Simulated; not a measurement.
# ThCo2, LDA: a self-consistent calculation at fixed positions

Program: an electronic-structure code (development build), plane waves with its own PAW datasets. The cell matches entry 2310523 of the Crystallography Open Database, at 0.996 times its volume per atom.

## Input

Lengths are in Å, energies in eV and positions fractional. Keys for the starting density, mixing and convergence are left out.

```yaml
crystal:
  lattice:
    - [-2.00467271, 2.00467271, 4.87312718]
    - [2.00467271, -2.00467271, 4.87312718]
    - [2.00467271, 2.00467271, -4.87312718]
  atoms:
    - { symbol: Th, position: [0.0, 0.0, 0.0] }
    - { symbol: Co, position: [0.75, 0.25, 0.5], spin: 3, spin_axis: [1.0, 0.0, 0.0] }
    - { symbol: Co, position: [0.25, 0.75, 0.5], spin: 3, spin_axis: [-0.5, 0.86602, 0.0] }
kpoints:
  mp_grid: { grid: [5, 5, 6], shift: [0.0, 0.0, 0.5] }
magnetization:
  noncollinear: true
  spin_orbit: false
scf:
  occupations: { method: fermi_dirac }
hamiltonian:
  pseudopotentials: { kind: paw }
  xc: lda
basis:
  ecutwfc: 420
```

## Result

- Free energy: -22994.6954 eV per cell, -7664.8985 eV per atom (its zero depends on the PAW datasets)
- Energy extrapolated to zero smearing: -22994.5874 eV per cell
- Valence electrons: 46
- k-points at the start of the run: 45
- Spin: spinor wavefunctions
- Total spin moment of the cell: about (1.1, 2.0, 0.0) μB

Electrons near each atom are the smooth valence density's integral over a sphere (radii in Å: Th 1.40, Co 1.39). The spheres may overlap, only waves up to 11 Å⁻¹ are summed, and the values aren't ionic charges. The spin moments are the program's own, under a smooth weight round each atom that overlaps its neighbours', so an atom can show some of a neighbour's spin and they needn't add up to the total.

| Atom | Electrons | Spin moment (x, y, z), μB |
|---|---|---|
| Th 1 | 8.43 | -0.07, -0.11, 0.00 |
| Co 2 | 16.14 | 0.63, 1.09, 0.00 |
| Co 3 | 16.14 | 0.63, 1.08, 0.00 |

Long-wave Fourier components of the smooth valence density, as its integral over the cell times exp(-iG·r), in electrons:

| h k l | d, Å | Re | Im |
|---|---|---|---|
| 1 1 -1 | 4.873 | -22.7 | 0.00 |
| 0 1 0 | 3.708 | 5.40 | 0.00 |
| 0 1 -1 | 3.708 | 5.40 | 0.00 |
| 1 0 0 | 3.708 | 5.40 | 0.00 |
| 1 0 -1 | 3.708 | 5.40 | 0.00 |
| 0 0 1 | 2.835 | -20.9 | 0.00 |
| 1 -1 0 | 2.835 | -20.9 | 0.00 |
| 1 2 -2 | 2.524 | 2.52 | 0.00 |
| 1 2 -1 | 2.524 | 2.52 | 0.00 |
| 2 1 -2 | 2.524 | 2.52 | 0.00 |
| 2 1 -1 | 2.524 | 2.52 | 0.00 |
| 0 2 -1 | 2.450 | 24.6 | 0.00 |
| 1 1 0 | 2.450 | 24.6 | 0.00 |
| 1 1 -2 | 2.450 | 24.6 | 0.00 |

This state isn't known to be the ground state.
